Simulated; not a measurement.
# Mg2O5CrSm, r2SCAN: a self-consistent calculation at fixed positions

Program: an electronic-structure code (development build), plane waves with its own PAW datasets. The cell is a stack of two films. It was generated, and needn't be a real material.

## Input

Lengths are in Å, energies in eV and positions fractional. Keys for the starting density, mixing and convergence are left out.

```yaml
crystal:
  lattice:
    - [3.479282, -0.06379, 0.091307]
    - [-0.06379, 3.660699, 0.023768]
    - [0.236816, 0.061646, 9.057343]
  atoms:
    - { symbol: Mg, position: [0.268838, 0.855976, 0.088604] }
    - { symbol: Mg, position: [0.737703, 0.352735, 0.27228] }
    - { symbol: O, position: [0.772211, 0.321649, 0.085908] }
    - { symbol: O, position: [0.261923, 0.830568, 0.294293] }
    - { symbol: Cr, position: [0.172591, 0.317551, 0.549134], spin: 3.0 }
    - { symbol: Sm, position: [0.69466, 0.87219, 0.810114], spin: 5.0 }
    - { symbol: O, position: [0.232403, 0.845028, 0.539211] }
    - { symbol: O, position: [0.231542, 0.324279, 0.805677] }
    - { symbol: O, position: [0.71956, 0.350742, 0.558809] }
kpoints:
  mp_grid: { grid: [5, 5, 2], shift: [0.0, 0.5, 0.5] }
magnetization:
  spin_polarized: true
scf:
  occupations: { method: fermi_dirac, width: 0.1172 }
hamiltonian:
  pseudopotentials: { kind: paw }
  xc: r2scan
basis:
  ecutwfc: 500
```

## Result

- Free energy: -18340.2476 eV per cell, -2037.8053 eV per atom (its zero depends on the PAW datasets)
- Energy extrapolated to zero smearing: -18340.1698 eV per cell
- Valence electrons: 80
- k-points at the start of the run: 25
- Spin: collinear
- Total spin moment of the cell: about 8.0 μB

Electrons near each atom are the smooth valence density's integral over a sphere (radii in Å: Mg 1.40, O 0.95, Cr 1.40, Sm 1.40). The spheres may overlap, only waves up to 11 Å⁻¹ are summed, and the values aren't ionic charges. The spin moments are the program's own, from other spheres that don't overlap.

| Atom | Electrons | Spin moment, μB |
|---|---|---|
| Mg 1 | 9.25 | 0.01 |
| Mg 2 | 9.70 | 0.00 |
| O 3 | 5.70 | 0.01 |
| O 4 | 5.63 | 0.03 |
| Cr 5 | 15.39 | 1.58 |
| Sm 6 | 13.72 | 5.38 |
| O 7 | 5.73 | -0.15 |
| O 8 | 5.65 | -0.04 |
| O 9 | 5.93 | -0.07 |

Long-wave Fourier components of the smooth valence density, as its integral over the cell times exp(-iG·r), in electrons:

| h k l | d, Å | Re | Im |
|---|---|---|---|
| 0 0 1 | 9.047 | -6.19 | 3.66 |
| 0 0 2 | 4.524 | -1.19 | -8.20 |
| 0 1 0 | 3.659 | 0.87 | -6.69 |
| 1 0 0 | 3.474 | 0.40 | -4.58 |
| 0 1 1 | 3.409 | 7.54 | 13.5 |
| 0 1 -1 | 3.375 | 7.62 | 6.71 |
| 1 0 1 | 3.302 | -5.52 | 8.12 |
| 1 0 -1 | 3.187 | -4.56 | 8.34 |
| 0 0 3 | 3.016 | -17.7 | 6.56 |
| 0 1 2 | 2.865 | -8.50 | -1.72 |
| 1 0 2 | 2.828 | -2.50 | -17.0 |
| 0 1 -2 | 2.824 | 3.83 | -8.07 |
| 1 0 -2 | 2.688 | 13.3 | -9.07 |
| 1 -1 0 | 2.566 | -12.2 | -0.82 |

This state isn't known to be the ground state. An open f shell has many self-consistent states, and a run often ends in a higher one.
